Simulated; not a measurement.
# PbCs2Cl6, r2SCAN: a self-consistent calculation at fixed positions

Program: an electronic-structure code (development build), plane waves with its own PAW datasets. The cell matches entry 1010403 of the Crystallography Open Database, at 1.012 times its volume per atom.

## Input

Lengths are in Å, energies in eV and positions fractional. Keys for the starting density, mixing and convergence are left out.

```yaml
crystal:
  lattice:
    - [0.0, 5.228918, 5.228918]
    - [5.228918, 0.0, 5.228918]
    - [5.228918, 5.228918, 0.0]
  atoms:
    - { symbol: Pb, position: [0.0, 0.0, 0.0] }
    - { symbol: Cs, position: [0.25, 0.25, 0.25] }
    - { symbol: Cs, position: [0.75, 0.75, 0.75] }
    - { symbol: Cl, position: [0.76, 0.24, 0.24] }
    - { symbol: Cl, position: [0.24, 0.76, 0.24] }
    - { symbol: Cl, position: [0.24, 0.76, 0.76] }
    - { symbol: Cl, position: [0.76, 0.24, 0.76] }
    - { symbol: Cl, position: [0.24, 0.24, 0.76] }
    - { symbol: Cl, position: [0.76, 0.76, 0.24] }
kpoints:
  mp_grid: { grid: [3, 3, 3], shift: [0.0, 0.0, 0.0] }
magnetization:
  spin_polarized: false
scf:
  occupations: { method: methfessel_paxton, width: 0.0129 }
  lower_state_search: "off"
hamiltonian:
  pseudopotentials: { kind: paw }
  xc: r2scan
basis:
  ecutwfc: 500
```

## Result

- Free energy: -29808.2792 eV per cell, -3312.0310 eV per atom (its zero depends on the PAW datasets)
- Energy extrapolated to zero smearing: -29808.2792 eV per cell
- Valence electrons: 74
- k-points at the start of the run: 4
- Spin: not polarised

Electrons near each atom are the smooth valence density's integral over a sphere (radii in Å: Pb 1.40, Cs 1.40, Cl 1.28). The spheres may overlap, only waves up to 11 Å⁻¹ are summed, and the values aren't ionic charges.

| Atom | Electrons |
|---|---|
| Pb 1 | 12.00 |
| Cs 2 | 6.68 |
| Cs 3 | 6.68 |
| Cl 4 | 6.21 |
| Cl 5 | 6.21 |
| Cl 6 | 6.21 |
| Cl 7 | 6.21 |
| Cl 8 | 6.21 |
| Cl 9 | 6.21 |

Long-wave Fourier components of the smooth valence density, as its integral over the cell times exp(-iG·r), in electrons:

| h k l | d, Å | Re | Im |
|---|---|---|---|
| 0 0 1 | 6.038 | 13.7 | 0.00 |
| 0 1 0 | 6.038 | 13.7 | 0.00 |
| 1 0 0 | 6.038 | 13.7 | 0.00 |
| 1 1 1 | 6.038 | 13.7 | 0.00 |
| 0 1 1 | 5.229 | 10.2 | 0.00 |
| 1 0 1 | 5.229 | 10.2 | 0.00 |
| 1 1 0 | 5.229 | 10.2 | 0.00 |
| 0 1 -1 | 3.697 | 8.37 | 0.00 |
| 1 0 -1 | 3.697 | 8.37 | 0.00 |
| 1 1 2 | 3.697 | 8.37 | 0.00 |
| 1 2 1 | 3.697 | 8.37 | 0.00 |
| 1 -1 0 | 3.697 | 8.37 | 0.00 |
| 2 1 1 | 3.697 | 8.37 | 0.00 |
| 0 1 2 | 3.153 | 7.27 | 0.00 |

This state isn't known to be the ground state.
